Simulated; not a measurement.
# H4Sn4Ga4Y2Sr2, r2SCAN: a self-consistent calculation at fixed positions

Program: an electronic-structure code (development build), plane waves with its own PAW datasets. The cell is a stack of two films. It was generated, and needn't be a real material.

## Input

Lengths are in Å, energies in eV and positions fractional. Keys for the starting density, mixing and convergence are left out.

```yaml
crystal:
  lattice:
    - [5.208288, 0.00521, -0.00247]
    - [0.004548, 4.521868, 0.007492]
    - [-0.007873, 0.027357, 16.601811]
  atoms:
    - { symbol: H, position: [0.127174, 0.520058, 0.041226] }
    - { symbol: H, position: [0.117738, 0.018267, 0.265701] }
    - { symbol: Sn, position: [0.597336, 0.512977, 0.196363] }
    - { symbol: Sn, position: [0.59981, 0.993272, 0.418521] }
    - { symbol: Ga, position: [0.782899, 0.509942, 0.037299] }
    - { symbol: Ga, position: [0.759945, 0.998949, 0.268267] }
    - { symbol: "Y", position: [0.172791, 0.996846, 0.113719] }
    - { symbol: "Y", position: [0.173806, 0.525177, 0.345779] }
    - { symbol: Sr, position: [0.861671, 0.495779, 0.610484] }
    - { symbol: Sr, position: [0.880239, 0.01473, 0.857441] }
    - { symbol: Sn, position: [0.304946, 0.99977, 0.529561] }
    - { symbol: Sn, position: [0.313757, 0.47307, 0.775526] }
    - { symbol: H, position: [0.797446, 0.997005, 0.686653] }
    - { symbol: H, position: [0.806212, 0.512839, 0.932007] }
    - { symbol: Ga, position: [0.449268, 0.016252, 0.69633] }
    - { symbol: Ga, position: [0.460499, 0.511576, 0.942186] }
kpoints:
  mp_grid: { grid: [4, 4, 1], shift: [0.0, 0.5, 0.5] }
magnetization:
  spin_polarized: false
scf:
  occupations: { method: gaussian, width: 0.0101 }
  lower_state_search: "off"
hamiltonian:
  pseudopotentials: { kind: paw }
  xc: r2scan
basis:
  ecutwfc: 500
```

## Result

- Free energy: -54210.9552 eV per cell, -3388.1847 eV per atom (its zero depends on the PAW datasets)
- Energy extrapolated to zero smearing: -54210.9552 eV per cell
- Valence electrons: 154
- k-points at the start of the run: 8
- Spin: not polarised

Electrons near each atom are the smooth valence density's integral over a sphere (radii in Å: H 0.66, Sn 1.40, Ga 1.40, Y 1.40, Sr 1.40). The spheres may overlap, only waves up to 11 Å⁻¹ are summed, and the values aren't ionic charges.

| Atom | Electrons |
|---|---|
| H 1 | 0.62 |
| H 2 | 0.62 |
| Sn 3 | 12.30 |
| Sn 4 | 12.44 |
| Ga 5 | 12.15 |
| Ga 6 | 12.06 |
| Y 7 | 8.61 |
| Y 8 | 8.64 |
| Sr 9 | 7.95 |
| Sr 10 | 7.94 |
| Sn 11 | 12.38 |
| Sn 12 | 12.29 |
| H 13 | 0.64 |
| H 14 | 0.70 |
| Ga 15 | 12.03 |
| Ga 16 | 11.99 |

Long-wave Fourier components of the smooth valence density, as its integral over the cell times exp(-iG·r), in electrons:

| h k l | d, Å | Re | Im |
|---|---|---|---|
| 0 0 1 | 16.602 | 2.03 | -4.57 |
| 0 0 2 | 8.301 | -7.48 | -0.72 |
| 0 0 3 | 5.534 | 4.60 | -0.68 |
| 1 0 0 | 5.208 | -26.4 | 4.64 |
| 1 0 -1 | 4.971 | -15.4 | 16.4 |
| 1 0 1 | 4.968 | 24.5 | 4.80 |
| 0 1 0 | 4.522 | 0.26 | 0.61 |
| 1 0 -2 | 4.414 | 3.39 | 2.66 |
| 1 0 2 | 4.410 | 3.30 | -3.85 |
| 0 1 1 | 4.367 | -28.1 | -2.90 |
| 0 1 -1 | 4.359 | -38.7 | 4.33 |
| 0 0 4 | 4.150 | 10.5 | 2.71 |
| 0 1 2 | 3.976 | -5.54 | 3.09 |
| 0 1 -2 | 3.965 | -4.28 | 2.99 |

This state isn't known to be the ground state.
